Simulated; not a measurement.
# AsC3PN2OH10, r2SCAN: a self-consistent calculation at fixed positions

Program: an electronic-structure code (development build), plane waves with its own PAW datasets. The system is an isolated atom, molecule or cluster in a periodic box.

## Input

Lengths are in Å, energies in eV and positions fractional. Keys for the starting density, mixing and convergence are left out.

```yaml
crystal:
  lattice:
    - [15.655317, 0.0, 0.0]
    - [0.0, 14.409041, 0.0]
    - [0.0, 0.0, 14.81469]
  atoms:
    - { symbol: As, position: [0.579830662, 0.612974458, 0.562933811] }
    - { symbol: C, position: [0.559605859, 0.51992531, 0.468293751] }
    - { symbol: P, position: [0.575652655, 0.55462584, 0.356060867] }
    - { symbol: "N", position: [0.536289781, 0.427621374, 0.489726204] }
    - { symbol: C, position: [0.438618408, 0.433313549, 0.501955272] }
    - { symbol: C, position: [0.395219255, 0.452734676, 0.414706125] }
    - { symbol: O, position: [0.564304306, 0.534015886, 0.655656715] }
    - { symbol: "N", position: [0.557689647, 0.361487546, 0.427473034] }
    - { symbol: H, position: [0.674146546, 0.61685104, 0.560429348] }
    - { symbol: H, position: [0.598776229, 0.645962626, 0.344343285] }
    - { symbol: H, position: [0.418817648, 0.354037374, 0.509307737] }
    - { symbol: H, position: [0.415454998, 0.468425508, 0.551348459] }
    - { symbol: H, position: [0.398383274, 0.53026358, 0.403650523] }
    - { symbol: H, position: [0.415490263, 0.428926016, 0.356310649] }
    - { symbol: H, position: [0.325853454, 0.443119631, 0.425751897] }
    - { symbol: H, position: [0.60187353, 0.475410598, 0.6364512] }
    - { symbol: H, position: [0.53460207, 0.36683889, 0.374746091] }
    - { symbol: H, position: [0.621340628, 0.371725002, 0.412655306] }
kpoints:
  mp_grid: { grid: [1, 1, 1], shift: [0.0, 0.0, 0.0] }
magnetization:
  spin_polarized: false
scf:
  occupations: { method: fixed }
  lower_state_search: "off"
hamiltonian:
  pseudopotentials: { kind: paw }
  xc: r2scan
basis:
  ecutwfc: 500
```

## Result

- Free energy: -7871.2254 eV per cell, -437.2903 eV per atom (its zero depends on the PAW datasets)
- Valence electrons: 58
- k-points at the start of the run: 1
- Spin: not polarised

Electrons near each atom are the smooth valence density's integral over a sphere (radii in Å: As 1.40, C 1.06, P 1.39, N 1.02, O 0.95, H 0.66). The spheres may overlap, only waves up to 11 Å⁻¹ are summed, and the values aren't ionic charges.

| Atom | Electrons |
|---|---|
| As 1 | 14.74 |
| C 2 | 4.30 |
| P 3 | 4.99 |
| N 4 | 5.60 |
| C 5 | 4.70 |
| C 6 | 4.78 |
| O 7 | 5.79 |
| N 8 | 5.78 |
| H 9 | 0.74 |
| H 10 | 0.77 |
| H 11 | 0.78 |
| H 12 | 1.06 |
| H 13 | 0.84 |
| H 14 | 1.02 |
| H 15 | 0.86 |
| H 16 | 0.83 |
| H 17 | 1.32 |
| H 18 | 0.95 |

Long-wave Fourier components of the smooth valence density, as the integral over the cell of the density times exp(-iG·r), in electrons:

| h k l | d, Å | Re | Im |
|---|---|---|---|
| 1 0 0 | 15.655 | -50.0 | 12.0 |
| 0 0 1 | 14.815 | -48.0 | -0.64 |
| 0 1 0 | 14.409 | -48.1 | 2.62 |
| 1 0 1 | 10.761 | 37.7 | -9.03 |
| 1 0 -1 | 10.761 | 45.1 | -9.45 |
| 1 1 0 | 10.602 | 35.0 | -10.8 |
| 1 -1 0 | 10.602 | 48.0 | -7.22 |
| 0 1 1 | 10.329 | 33.2 | -1.05 |
| 0 1 -1 | 10.329 | 45.7 | -1.54 |
| 1 1 1 | 8.622 | -19.7 | 5.76 |
| 1 1 -1 | 8.622 | -37.5 | 8.94 |
| 1 -1 1 | 8.622 | -41.3 | 7.97 |
| 1 -1 -1 | 8.622 | -37.5 | 4.11 |
| 2 0 0 | 7.828 | 30.2 | -20.7 |

This state isn't known to be the ground state.
